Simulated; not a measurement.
# AuGa2, a composed functional: a self-consistent calculation at fixed positions

Program: an electronic-structure code (development build), plane waves with its own PAW datasets. The cell is strained, with displaced atoms. It was generated, and needn't be a real material.

## Input

Lengths are in Å, energies in eV and positions fractional. Keys for the starting density, mixing and convergence are left out.

```yaml
crystal:
  lattice:
    - [0.006306, 3.118884, 3.158348]
    - [2.950731, 0.03657, 3.128083]
    - [2.985539, 3.123428, 0.001762]
  atoms:
    - { symbol: Au, position: [0.002714, 0.07784, 0.959941] }
    - { symbol: Ga, position: [0.180997, 0.247501, 0.259378] }
    - { symbol: Ga, position: [0.691661, 0.883051, 0.74722] }
kpoints:
  mp_grid: { grid: [5, 5, 5], shift: [0.5, 0.5, 0.0] }
magnetization:
  spin_polarized: false
scf:
  occupations: { method: fermi_dirac, width: 0.0101 }
  lower_state_search: "off"
hamiltonian:
  pseudopotentials: { kind: paw }
  xc: { exchange: { rpw86: 0.84, b88: 0.16 }, correlation: pbe }
basis:
  ecutwfc: 420
```

## Result

- Free energy: -20842.8716 eV per cell, -6947.6239 eV per atom (its zero depends on the PAW datasets)
- Energy extrapolated to zero smearing: -20842.8715 eV per cell
- Valence electrons: 45
- k-points at the start of the run: 63
- Spin: not polarised

Electrons near each atom are the smooth valence density's integral over a sphere (radii in Å: Au 1.40, Ga 1.40). The spheres may overlap, only waves up to 11 Å⁻¹ are summed, and the values aren't ionic charges.

| Atom | Electrons |
|---|---|
| Au 1 | 18.09 |
| Ga 2 | 12.26 |
| Ga 3 | 12.14 |

Long-wave Fourier components of the smooth valence density, as the integral over the cell of the density times exp(-iG·r), in electrons:

| h k l | d, Å | Re | Im |
|---|---|---|---|
| 1 1 1 | 3.558 | 4.85 | -3.13 |
| 0 0 1 | 3.557 | 12.1 | 3.35 |
| 1 0 0 | 3.548 | 13.9 | 0.01 |
| 0 1 0 | 3.502 | 19.1 | -9.43 |
| 1 1 0 | 3.142 | -6.03 | -5.73 |
| 1 0 1 | 3.103 | -5.46 | -4.04 |
| 0 1 1 | 2.965 | -3.93 | 4.24 |
| 2 1 1 | 2.219 | 20.4 | 2.62 |
| 0 1 -1 | 2.196 | 18.3 | -10.5 |
| 1 0 -1 | 2.167 | 21.0 | 3.88 |
| 1 1 2 | 2.158 | 21.4 | -0.74 |
| 1 2 1 | 2.146 | 14.5 | -9.41 |
| 1 -1 0 | 2.129 | 16.2 | 13.3 |
| 2 1 0 | 1.890 | -0.37 | -5.55 |

This state isn't known to be the ground state.
